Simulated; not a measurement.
# Cd4Tl3IrSb4, r2SCAN: a self-consistent calculation at fixed positions

Program: an electronic-structure code (development build), plane waves with its own PAW datasets. The cell is a crystal's, with a point defect. It was generated, and needn't be a real material.

## Input

Lengths are in Å, energies in eV and positions fractional. Keys for the starting density, mixing and convergence are left out.

```yaml
crystal:
  lattice:
    - [7.923966, -0.053318, -0.022747]
    - [-0.031852, 4.757496, 0.009898]
    - [-0.023685, 0.017252, 8.300701]
  atoms:
    - { symbol: Cd, position: [0.825038, 0.759777, 0.392955] }
    - { symbol: Cd, position: [0.65462, 0.251812, 0.925607] }
    - { symbol: Cd, position: [0.343519, 0.74951, 0.101474] }
    - { symbol: Cd, position: [0.125425, 0.258165, 0.582142] }
    - { symbol: Tl, position: [0.506967, 0.749594, 0.673977] }
    - { symbol: Ir, position: [0.017617, 0.254941, 0.147404] }
    - { symbol: Tl, position: [0.976326, 0.725944, 0.821525] }
    - { symbol: Tl, position: [0.533381, 0.255079, 0.344323] }
    - { symbol: Sb, position: [0.679591, 0.76713, 0.085828] }
    - { symbol: Sb, position: [0.790805, 0.270589, 0.59071] }
    - { symbol: Sb, position: [0.192359, 0.7243, 0.416019] }
    - { symbol: Sb, position: [0.315588, 0.254372, 0.891328] }
kpoints:
  mp_grid: { grid: [3, 4, 2], shift: [0.5, 0.5, 0.0] }
magnetization:
  spin_polarized: false
scf:
  occupations: { method: fermi_dirac, width: 0.0207 }
  lower_state_search: "off"
hamiltonian:
  pseudopotentials: { kind: paw }
  xc: r2scan
basis:
  ecutwfc: 500
```

## Result

- Free energy: -105388.9143 eV per cell, -8782.4095 eV per atom (its zero depends on the PAW datasets)
- Energy extrapolated to zero smearing: -105388.9093 eV per cell
- Valence electrons: 196
- k-points at the start of the run: 12
- Spin: not polarised

Electrons near each atom are the smooth valence density's integral over a sphere (radii in Å: Cd 1.40, Tl 1.40, Ir 1.40, Sb 1.40). The spheres may overlap, only waves up to 11 Å⁻¹ are summed, and the values aren't ionic charges.

| Atom | Electrons |
|---|---|
| Cd 1 | 18.75 |
| Cd 2 | 18.86 |
| Cd 3 | 18.76 |
| Cd 4 | 18.85 |
| Tl 5 | 11.26 |
| Ir 6 | 15.47 |
| Tl 7 | 11.24 |
| Tl 8 | 11.29 |
| Sb 9 | 13.23 |
| Sb 10 | 13.25 |
| Sb 11 | 13.12 |
| Sb 12 | 13.11 |

Long-wave Fourier components of the smooth valence density, as its integral over the cell times exp(-iG·r), in electrons:

| h k l | d, Å | Re | Im |
|---|---|---|---|
| 0 0 1 | 8.300 | 2.48 | -4.39 |
| 1 0 0 | 7.923 | 1.88 | 6.43 |
| 1 0 -1 | 5.748 | -25.0 | 0.17 |
| 1 0 1 | 5.715 | -25.0 | -2.59 |
| 0 1 0 | 4.757 | -4.80 | -4.09 |
| 0 0 2 | 4.150 | 25.6 | -4.12 |
| 0 1 1 | 4.135 | 27.3 | -4.64 |
| 0 1 -1 | 4.120 | -22.1 | 0.22 |
| 1 -1 0 | 4.103 | -3.31 | 9.76 |
| 1 1 0 | 4.055 | -2.32 | -4.27 |
| 2 0 0 | 3.962 | -15.3 | -9.90 |
| 1 -1 -1 | 3.688 | -13.1 | 0.43 |
| 1 0 -2 | 3.685 | 12.0 | 8.26 |
| 1 -1 1 | 3.669 | -1.48 | 0.62 |

This state isn't known to be the ground state.
